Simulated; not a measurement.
# NbCrF6, PBEsol: a self-consistent calculation at fixed positions

Program: an electronic-structure code (development build), plane waves with its own PAW datasets. The cell is strained, with displaced atoms. It was generated, and needn't be a real material.

## Input

Lengths are in Å, energies in eV and positions fractional. Keys for the starting density, mixing and convergence are left out.

```yaml
crystal:
  lattice:
    - [0.017347, 5.581418, -0.010023]
    - [5.573843, 0.017347, 0.022704]
    - [2.778275, 2.807028, -4.274015]
  atoms:
    - { symbol: Nb, position: [0.012254, 0.001748, 0.998524] }
    - { symbol: Cr, position: [0.490507, 0.48594, 0.012568] }
    - { symbol: F, position: [0.249974, 0.233267, 0.003063] }
    - { symbol: F, position: [0.251799, 0.76227, 0.989881] }
    - { symbol: F, position: [0.762028, 0.756672, 0.999516] }
    - { symbol: F, position: [0.752589, 0.243228, 0.99942] }
    - { symbol: F, position: [0.206418, 0.198617, 0.575401] }
    - { symbol: F, position: [0.787803, 0.787393, 0.431753] }
kpoints:
  mp_grid: { grid: [4, 4, 4], shift: [0.5, 0.5, 0.0] }
magnetization:
  spin_polarized: false
scf:
  occupations: { method: cold, width: 0.2788 }
  lower_state_search: "off"
hamiltonian:
  pseudopotentials: { kind: paw }
  xc: pbesol
basis:
  ecutwfc: 420
```

## Result

- Free energy: -12648.8296 eV per cell, -1581.1037 eV per atom (its zero depends on the PAW datasets)
- Energy extrapolated to zero smearing: -12648.8102 eV per cell
- Valence electrons: 69
- k-points at the start of the run: 32
- Spin: not polarised

Electrons near each atom are the smooth valence density's integral over a sphere (radii in Å: Nb 1.40, Cr 1.40, F 0.96). The spheres may overlap, only waves up to 11 Å⁻¹ are summed, and the values aren't ionic charges.

| Atom | Electrons |
|---|---|
| Nb 1 | 12.73 |
| Cr 2 | 13.27 |
| F 3 | 6.78 |
| F 4 | 6.77 |
| F 5 | 6.74 |
| F 6 | 6.75 |
| F 7 | 6.78 |
| F 8 | 6.76 |

Long-wave Fourier components of the smooth valence density, as its integral over the cell times exp(-iG·r), in electrons:

| h k l | d, Å | Re | Im |
|---|---|---|---|
| 0 1 0 | 4.688 | 3.12 | -0.91 |
| 1 0 1 | 4.683 | 1.08 | -0.38 |
| 1 0 0 | 4.668 | 1.60 | -1.28 |
| 0 1 1 | 4.654 | 1.22 | -0.05 |
| 0 0 1 | 4.280 | 33.6 | -0.24 |
| 1 1 1 | 3.956 | 31.3 | 0.78 |
| 1 -1 0 | 3.932 | 31.2 | -2.06 |
| 1 1 0 | 2.910 | 6.35 | -0.04 |
| 1 -1 1 | 2.908 | 6.05 | -2.14 |
| 1 1 2 | 2.901 | 5.62 | -0.09 |
| 1 -1 -1 | 2.884 | 5.77 | -0.32 |
| 2 0 1 | 2.791 | 4.56 | 0.42 |
| 0 2 1 | 2.787 | 4.63 | 0.92 |
| 0 1 -1 | 2.548 | -7.65 | -1.99 |

This state isn't known to be the ground state.
